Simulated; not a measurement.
# Lu2Co2O6, r2SCAN +U: a self-consistent calculation at fixed positions

Program: an electronic-structure code (development build), plane waves with its own PAW datasets. The cell is a known structure type with other elements put in, then strained and with its atoms displaced. It was generated, and needn't be a real material.

## Input

Lengths are in Å, energies in eV and positions fractional. Keys for the starting density, mixing and convergence are left out.

```yaml
crystal:
  lattice:
    - [2.622179, 4.662196, -0.037826]
    - [-2.674771, 4.69256, -0.025372]
    - [0.006398, -3.150865, 4.889948]
  atoms:
    - { symbol: Lu, position: [0.223347, 0.209345, 0.627135] }
    - { symbol: Lu, position: [0.72354, 0.707409, 0.129311] }
    - { symbol: Co, position: [0.977697, 0.006687, 0.993142], spin: 3.0 }
    - { symbol: Co, position: [0.505162, 0.505375, 0.503957], spin: -3.0 }
    - { symbol: O, position: [0.097455, 0.396032, 0.290438] }
    - { symbol: O, position: [0.809668, 0.120142, 0.320023] }
    - { symbol: O, position: [0.426274, 0.787327, 0.322635] }
    - { symbol: O, position: [0.283112, 0.912756, 0.813528] }
    - { symbol: O, position: [0.894236, 0.632847, 0.813666] }
    - { symbol: O, position: [0.624662, 0.295289, 0.8178] }
kpoints:
  mp_grid: { grid: [4, 4, 4], shift: [0.0, 0.0, 0.0] }
magnetization:
  spin_polarized: true
scf:
  occupations: { method: cold, width: 0.1441 }
hamiltonian:
  pseudopotentials: { kind: paw }
  xc: r2scan
  hubbard:
    projectors: all-electron-ortho-atomic
    sites: [{ species: Co, l: d, u: 2.57, j: 0.55 }]
basis:
  ecutwfc: 500
```

## Result

- Free energy: -43168.1971 eV per cell, -4316.8197 eV per atom (its zero depends on the PAW datasets)
- Energy extrapolated to zero smearing: -43168.1971 eV per cell
- Valence electrons: 120
- k-points at the start of the run: 36
- Spin: collinear
- Total spin moment of the cell: about 0.0 μB

Electrons near each atom are the smooth valence density's integral over a sphere (radii in Å: Lu 1.40, Co 1.39, O 0.95). The spheres may overlap, only waves up to 11 Å⁻¹ are summed, and the values aren't ionic charges. The spin moments are the program's own, from other spheres that don't overlap.

| Atom | Electrons | Spin moment, μB |
|---|---|---|
| Lu 1 | 23.26 | 0.01 |
| Lu 2 | 23.41 | -0.01 |
| Co 3 | 16.46 | 2.87 |
| Co 4 | 16.17 | -2.89 |
| O 5 | 5.77 | -0.01 |
| O 6 | 5.74 | -0.12 |
| O 7 | 5.73 | -0.12 |
| O 8 | 5.70 | -0.02 |
| O 9 | 5.74 | 0.11 |
| O 10 | 5.78 | 0.13 |

Long-wave Fourier components of the smooth valence density, as its integral over the cell times exp(-iG·r), in electrons:

| h k l | d, Å | Re | Im |
|---|---|---|---|
| 0 0 1 | 4.869 | 0.18 | 0.67 |
| 1 1 -1 | 4.472 | 1.16 | 1.25 |
| 0 1 0 | 4.412 | 0.12 | -0.24 |
| 1 0 0 | 4.363 | 0.75 | 3.79 |
| 0 1 -1 | 3.916 | -5.00 | 19.1 |
| 1 1 0 | 3.914 | -6.47 | -20.4 |
| 1 0 -1 | 3.903 | -2.99 | 25.9 |
| 1 1 -2 | 2.897 | 36.5 | -30.2 |
| 0 1 1 | 2.864 | 37.5 | 27.8 |
| 1 0 1 | 2.842 | 41.5 | 26.9 |
| 1 2 -1 | 2.700 | 42.7 | -2.78 |
| 2 1 -1 | 2.674 | 41.9 | -3.50 |
| 1 -1 0 | 2.648 | 44.1 | -0.69 |
| 1 0 -2 | 2.476 | 0.13 | 0.48 |

This state isn't known to be the ground state.
